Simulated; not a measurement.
# Ca2Nb2B2O10, a composed functional: a self-consistent calculation at fixed positions

Program: an electronic-structure code (development build), plane waves with its own PAW datasets. The cell is a known structure type with other elements put in, at an estimated volume. It was generated, and needn't be a real material.

## Input

Lengths are in Å, energies in eV and positions fractional. Keys for the starting density, mixing and convergence are left out.

```yaml
crystal:
  lattice:
    - [-6.91259015, 0.0, 0.0]
    - [-1.2949069, -4.27468457, 2.94275055]
    - [-1.2949069, 4.27468457, 2.94275055]
  atoms:
    - { symbol: Ca, position: [0.75, 0.8311, 0.1689] }
    - { symbol: Ca, position: [0.25, 0.1689, 0.8311] }
    - { symbol: Nb, position: [0.5, 0.5, 0.5] }
    - { symbol: Nb, position: [0.0, 0.5, 0.5] }
    - { symbol: B, position: [0.25, 0.8173, 0.1827] }
    - { symbol: B, position: [0.75, 0.1827, 0.8173] }
    - { symbol: O, position: [0.25, 0.4297, 0.5703] }
    - { symbol: O, position: [0.75, 0.5703, 0.4297] }
    - { symbol: O, position: [0.0887, 0.1199, 0.2515] }
    - { symbol: O, position: [0.4113, 0.7485, 0.8801] }
    - { symbol: O, position: [0.9113, 0.8801, 0.7485] }
    - { symbol: O, position: [0.5887, 0.2515, 0.1199] }
    - { symbol: O, position: [0.6171, 0.1866, 0.6082] }
    - { symbol: O, position: [0.8829, 0.3918, 0.8134] }
    - { symbol: O, position: [0.3829, 0.8134, 0.3918] }
    - { symbol: O, position: [0.1171, 0.6082, 0.1866] }
kpoints:
  mp_grid: { grid: [3, 4, 4], shift: [0.0, 0.0, 0.0] }
magnetization:
  spin_polarized: false
scf:
  occupations: { method: tetrahedron }
  lower_state_search: "off"
hamiltonian:
  pseudopotentials: { kind: paw }
  xc:
    exchange: { pbe: { weight: 1.0, kappa: 0.681, mu: 0.1588 } }
    correlation: pbesol
basis:
  ecutwfc: 420
```

## Result

- Free energy: -18603.2467 eV per cell, -1162.7029 eV per atom (its zero depends on the PAW datasets)
- Valence electrons: 112
- k-points at the start of the run: 17
- Spin: not polarised

Electrons near each atom are the smooth valence density's integral over a sphere (radii in Å: Ca 1.40, Nb 1.40, B 1.15, O 0.95). The spheres may overlap, only waves up to 11 Å⁻¹ are summed, and the values aren't ionic charges.

| Atom | Electrons |
|---|---|
| Ca 1 | 8.62 |
| Ca 2 | 8.62 |
| Nb 3 | 12.76 |
| Nb 4 | 12.76 |
| B 5 | 3.55 |
| B 6 | 3.55 |
| O 7 | 5.98 |
| O 8 | 5.98 |
| O 9 | 5.78 |
| O 10 | 5.78 |
| O 11 | 5.78 |
| O 12 | 5.78 |
| O 13 | 5.79 |
| O 14 | 5.79 |
| O 15 | 5.79 |
| O 16 | 5.79 |

Long-wave Fourier components of the smooth valence density, as its integral over the cell times exp(-iG·r), in electrons:

| h k l | d, Å | Re | Im |
|---|---|---|---|
| 0 0 1 | 4.848 | -16.4 | 0.00 |
| 0 1 0 | 4.848 | -16.4 | 0.00 |
| 1 0 1 | 4.668 | 3.74 | 0.00 |
| 1 1 0 | 4.668 | -3.74 | 0.00 |
| 0 1 -1 | 4.275 | 10.4 | 0.00 |
| 1 1 -1 | 3.542 | 0.26 | 0.00 |
| 1 -1 1 | 3.542 | -0.26 | 0.00 |
| 1 0 -1 | 3.349 | 1.39 | 0.00 |
| 1 -1 0 | 3.349 | -1.39 | 0.00 |
| 2 0 1 | 3.175 | -26.6 | 0.00 |
| 2 1 0 | 3.175 | -26.6 | 0.00 |
| 2 0 0 | 3.164 | 0.52 | 0.00 |
| 0 1 1 | 2.943 | 27.7 | 0.00 |
| 2 1 1 | 2.786 | -8.32 | 0.00 |

This state isn't known to be the ground state.
